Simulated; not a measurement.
# Gd3BiIn3Ge2, a composed functional: a self-consistent calculation at fixed positions

Program: an electronic-structure code (development build), plane waves with its own PAW datasets. The cell is a known structure type with other elements put in, at an estimated volume. It was generated, and needn't be a real material.

## Input

Lengths are in Å, energies in eV and positions fractional. Keys for the starting density, mixing and convergence are left out.

```yaml
crystal:
  lattice:
    - [7.57173686, 0.0, 0.0]
    - [-3.78586892, 6.55732118, 0.0]
    - [0.0, 0.0, 4.57597815]
  atoms:
    - { symbol: Gd, position: [0.4197, 0.0, 0.5] }
    - { symbol: Gd, position: [0.5803, 0.5803, 0.5] }
    - { symbol: Gd, position: [0.0, 0.4197, 0.5] }
    - { symbol: Bi, position: [0.0, 0.0, 0.5] }
    - { symbol: In, position: [0.7512, 0.0, 0.0] }
    - { symbol: In, position: [0.2488, 0.2488, 0.0] }
    - { symbol: In, position: [0.0, 0.7512, 0.0] }
    - { symbol: Ge, position: [0.3333, 0.6667, 0.0] }
    - { symbol: Ge, position: [0.6667, 0.3333, 0.0] }
kpoints:
  mp_grid: { grid: [3, 3, 4], shift: [0.0, 0.0, 0.5] }
magnetization:
  spin_polarized: false
scf:
  occupations: { method: fermi_dirac }
  lower_state_search: "off"
hamiltonian:
  pseudopotentials: { kind: paw }
  xc: { exchange: { b88: 0.53, pbe: 0.47 }, correlation: pbe }
basis:
  ecutwfc: 420
```

## Result

- Free energy: -65871.3898 eV per cell, -7319.0433 eV per atom (its zero depends on the PAW datasets)
- Energy extrapolated to zero smearing: -65870.0871 eV per cell
- Valence electrons: 136
- k-points at the start of the run: 8
- Spin: not polarised

Electrons near each atom are the smooth valence density's integral over a sphere (radii in Å: Gd 1.40, Bi 1.40, In 1.40, Ge 1.40). The spheres may overlap, only waves up to 11 Å⁻¹ are summed, and the values aren't ionic charges.

| Atom | Electrons |
|---|---|
| Gd 1 | 15.87 |
| Gd 2 | 15.87 |
| Gd 3 | 15.87 |
| Bi 4 | 13.12 |
| In 5 | 11.55 |
| In 6 | 11.55 |
| In 7 | 11.55 |
| Ge 8 | 12.89 |
| Ge 9 | 12.89 |

Long-wave Fourier components of the smooth valence density, as its integral over the cell times exp(-iG·r), in electrons:

| h k l | d, Å | Re | Im |
|---|---|---|---|
| 1 0 0 | 6.557 | -0.19 | 0.00 |
| 0 1 0 | 6.557 | -0.19 | 0.00 |
| 1 -1 0 | 6.557 | -0.20 | 0.00 |
| 0 0 1 | 4.576 | 1.01 | 0.00 |
| 1 1 0 | 3.786 | 7.64 | -4.77 |
| 2 -1 0 | 3.786 | 7.64 | 4.77 |
| 1 -2 0 | 3.786 | 7.64 | -4.77 |
| 0 1 1 | 3.753 | -2.16 | 0.00 |
| 0 1 -1 | 3.753 | -2.16 | 0.00 |
| 1 0 1 | 3.753 | -2.16 | 0.00 |
| 1 0 -1 | 3.753 | -2.16 | 0.00 |
| 1 -1 1 | 3.753 | -2.17 | 0.00 |
| 1 -1 -1 | 3.753 | -2.17 | 0.00 |
| 2 0 0 | 3.279 | 13.6 | 0.00 |

This state isn't known to be the ground state.
